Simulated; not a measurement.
# AsC4H12, PBE: a self-consistent calculation at fixed positions

Program: an electronic-structure code (development build), plane waves with its own PAW datasets. The system is an isolated atom, molecule or cluster in a periodic box.

## Input

Lengths are in Å, energies in eV and positions fractional. Keys for the starting density, mixing and convergence are left out.

```yaml
crystal:
  lattice:
    - [15.733811, 0.0, 0.0]
    - [0.0, 15.733811, 0.0]
    - [0.0, 0.0, 15.733811]
  atoms:
    - { symbol: As, position: [0.5, 0.5, 0.5] }
    - { symbol: C, position: [0.570464457, 0.570464457, 0.570464457] }
    - { symbol: H, position: [0.556965516, 0.556965516, 0.637059782] }
    - { symbol: H, position: [0.637059782, 0.556965516, 0.556965516] }
    - { symbol: H, position: [0.556965516, 0.637059782, 0.556965516] }
    - { symbol: C, position: [0.570464457, 0.429535543, 0.429535543] }
    - { symbol: H, position: [0.610361693, 0.389638307, 0.469732573] }
    - { symbol: H, position: [0.530267427, 0.389638307, 0.389638307] }
    - { symbol: H, position: [0.610361693, 0.469732573, 0.389638307] }
    - { symbol: C, position: [0.429535543, 0.570464457, 0.429535543] }
    - { symbol: H, position: [0.389638307, 0.610361693, 0.469732573] }
    - { symbol: H, position: [0.469732573, 0.610361693, 0.389638307] }
    - { symbol: H, position: [0.389638307, 0.530267427, 0.389638307] }
    - { symbol: C, position: [0.429535543, 0.429535543, 0.570464457] }
    - { symbol: H, position: [0.443034484, 0.443034484, 0.637059782] }
    - { symbol: H, position: [0.362940218, 0.443034484, 0.556965516] }
    - { symbol: H, position: [0.443034484, 0.362940218, 0.556965516] }
kpoints:
  mp_grid: { grid: [1, 1, 1], shift: [0.0, 0.0, 0.0] }
magnetization:
  spin_polarized: true
scf:
  occupations: { method: fermi_dirac }
hamiltonian:
  pseudopotentials: { kind: paw }
  xc: pbe
basis:
  ecutwfc: 420
```

## Result

- Free energy: -6049.8404 eV per cell, -355.8730 eV per atom (its zero depends on the PAW datasets)
- Energy extrapolated to zero smearing: -6049.7686 eV per cell
- Valence electrons: 43
- k-points at the start of the run: 1
- Spin: collinear, with every site's spin moment under 0.01 μB

Electrons near each atom are the smooth valence density's integral over a sphere (radii in Å: As 1.40, C 1.06, H 0.66). The spheres may overlap, only waves up to 11 Å⁻¹ are summed, and the values aren't ionic charges.

| Atom | Electrons |
|---|---|
| As 1 | 14.94 |
| C 2 | 4.49 |
| H 3 | 0.86 |
| H 4 | 0.86 |
| H 5 | 0.86 |
| C 6 | 4.49 |
| H 7 | 0.86 |
| H 8 | 0.86 |
| H 9 | 0.86 |
| C 10 | 4.49 |
| H 11 | 0.86 |
| H 12 | 0.86 |
| H 13 | 0.86 |
| C 14 | 4.49 |
| H 15 | 0.86 |
| H 16 | 0.86 |
| H 17 | 0.86 |

Long-wave Fourier components of the smooth valence density, as the integral over the cell of the density times exp(-iG·r), in electrons:

| h k l | d, Å | Re | Im |
|---|---|---|---|
| 0 0 1 | 15.734 | -38.6 | -0.03 |
| 0 1 0 | 15.734 | -38.6 | 0.00 |
| 1 0 0 | 15.734 | -38.6 | 0.00 |
| 0 1 1 | 11.126 | 34.9 | 0.00 |
| 0 1 -1 | 11.126 | 34.9 | 0.00 |
| 1 0 1 | 11.126 | 34.9 | 0.00 |
| 1 0 -1 | 11.126 | 34.9 | 0.00 |
| 1 1 0 | 11.126 | 34.9 | 0.00 |
| 1 -1 0 | 11.126 | 34.9 | 0.00 |
| 1 1 1 | 9.084 | -31.6 | -2.09 |
| 1 1 -1 | 9.084 | -31.6 | 2.09 |
| 1 -1 1 | 9.084 | -31.6 | 2.14 |
| 1 -1 -1 | 9.084 | -31.6 | -2.14 |
| 0 0 2 | 7.867 | 28.0 | 0.08 |

This state isn't known to be the ground state.
